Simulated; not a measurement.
# SrHSiGa, a composed functional: a self-consistent calculation at fixed positions

Program: an electronic-structure code (development build), plane waves with its own PAW datasets. The cell is a known structure type with other elements put in, at an estimated volume. It was generated, and needn't be a real material.

## Input

Lengths are in Å, energies in eV and positions fractional. Keys for the starting density, mixing and convergence are left out.

```yaml
crystal:
  lattice:
    - [4.137092, 0.0, 0.0]
    - [-2.068546, 3.582829, 0.0]
    - [0.0, 0.0, 5.068864]
  atoms:
    - { symbol: Sr, position: [0.0, 0.0, 0.0] }
    - { symbol: H, position: [0.6667, 0.3333, 0.8759] }
    - { symbol: Si, position: [0.3333, 0.6667, 0.4555] }
    - { symbol: Ga, position: [0.6667, 0.3333, 0.5423] }
kpoints:
  mp_grid: { grid: [3, 3, 2], shift: [0, 0, 0] }
magnetization:
  spin_polarized: false
scf:
  occupations: { method: fermi_dirac }
hamiltonian:
  pseudopotentials: { kind: paw }
  xc:
    exchange: hjs_pbesol
    correlation: pbesol
    exx: { coeff: 0.307, omega: 0.193 }
basis:
  ecutwfc: 420
```

## Result

The hybrid ran on the mesh above. Its free energy and density were then corrected to a 5×5×4 mesh, by adding the change that a PBEsol run showed between the two meshes.

- Free energy: -7915.9341 eV per cell, -1978.9835 eV per atom (its zero depends on the PAW datasets)
- Valence electrons: 28
- k-points at the start of the run: 8
- Spin: not polarised

Electrons near each atom are the smooth valence density's integral over a sphere (radii in Å: Sr 1.40, H 0.66, Si 1.40, Ga 1.40). The spheres may overlap, only waves up to 11 Å⁻¹ are summed, and the values aren't ionic charges.

| Atom | Electrons |
|---|---|
| Sr 1 | 8.04 |
| H 2 | 0.69 |
| Si 3 | 3.38 |
| Ga 4 | 12.36 |

Long-wave Fourier components of the smooth valence density, as its integral over the cell times exp(-iG·r), in electrons:

| h k l | d, Å | Re | Im |
|---|---|---|---|
| 0 0 1 | 5.069 | -5.51 | 2.82 |
| 1 0 0 | 3.583 | -0.72 | 7.79 |
| 0 1 0 | 3.583 | -0.72 | -7.79 |
| 1 -1 0 | 3.583 | -0.72 | -7.80 |
| 1 0 1 | 2.926 | 6.27 | -7.50 |
| 1 0 -1 | 2.926 | 11.8 | -4.95 |
| 0 1 1 | 2.926 | 11.8 | 4.95 |
| 0 1 -1 | 2.926 | 6.27 | 7.50 |
| 1 -1 1 | 2.926 | 11.8 | 4.95 |
| 1 -1 -1 | 2.926 | 6.27 | 7.50 |
| 0 0 2 | 2.534 | 11.2 | -3.28 |
| 0 1 2 | 2.069 | -3.23 | -3.79 |
| 0 1 -2 | 2.069 | 2.13 | -6.88 |
| 1 0 2 | 2.069 | 2.13 | 6.88 |

This state isn't known to be the ground state.
